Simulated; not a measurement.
# Zn2Sc2, r2SCAN: a self-consistent calculation at fixed positions

Program: an electronic-structure code (development build), plane waves with its own PAW datasets. The cell is a known structure type with other elements put in, at an estimated volume, with no exact symmetry. It was generated, and needn't be a real material.

## Input

Lengths are in Å, energies in eV and positions fractional. Keys for the starting density, mixing and convergence are left out.

```yaml
crystal:
  lattice:
    - [6.53745012, 0.00058927, -0.0113397]
    - [0.00029414, 3.26806696, -0.00939165]
    - [-0.00566985, -0.00939165, 3.27187096]
  atoms:
    - { symbol: Zn, position: [0.251589, 0.479815, 0.509904] }
    - { symbol: Zn, position: [0.745066, 0.487003, 0.491318] }
    - { symbol: Sc, position: [0.00089, 0.969137, 0.02784] }
    - { symbol: Sc, position: [0.497385, 0.985874, 5.4e-05] }
kpoints:
  mp_grid: { grid: [3, 6, 6], shift: [0.5, 0.0, 0.5] }
magnetization:
  spin_polarized: false
scf:
  occupations: { method: fermi_dirac }
  lower_state_search: "off"
hamiltonian:
  pseudopotentials: { kind: paw }
  xc: r2scan
basis:
  ecutwfc: 500
```

## Result

- Free energy: -10934.1313 eV per cell, -2733.5328 eV per atom (its zero depends on the PAW datasets)
- Energy extrapolated to zero smearing: -10934.0813 eV per cell
- Valence electrons: 46
- k-points at the start of the run: 54
- Spin: not polarised

Electrons near each atom are the smooth valence density's integral over a sphere (radii in Å: Zn 1.40, Sc 1.40). The spheres may overlap, only waves up to 11 Å⁻¹ are summed, and the values aren't ionic charges.

| Atom | Electrons |
|---|---|
| Zn 1 | 11.43 |
| Zn 2 | 11.41 |
| Sc 3 | 9.56 |
| Sc 4 | 9.59 |

Long-wave Fourier components of the smooth valence density, as its integral over the cell times exp(-iG·r), in electrons:

| h k l | d, Å | Re | Im |
|---|---|---|---|
| 1 0 0 | 6.537 | -0.45 | -0.21 |
| 0 0 1 | 3.272 | -4.38 | -1.12 |
| 2 0 0 | 3.269 | -4.30 | -0.23 |
| 0 1 0 | 3.268 | -4.36 | 0.05 |
| 1 0 -1 | 2.930 | -0.73 | 0.93 |
| 1 1 0 | 2.923 | -0.12 | 0.50 |
| 1 -1 0 | 2.923 | 0.61 | -0.84 |
| 1 0 1 | 2.922 | 1.22 | -1.20 |
| 0 1 -1 | 2.319 | 23.5 | 3.71 |
| 2 0 -1 | 2.316 | 23.9 | 1.30 |
| 2 1 0 | 2.311 | 23.7 | 3.24 |
| 2 -1 0 | 2.311 | 23.7 | -2.43 |
| 2 0 1 | 2.308 | 23.7 | -0.49 |
| 0 1 1 | 2.306 | 23.7 | 1.94 |

This state isn't known to be the ground state.
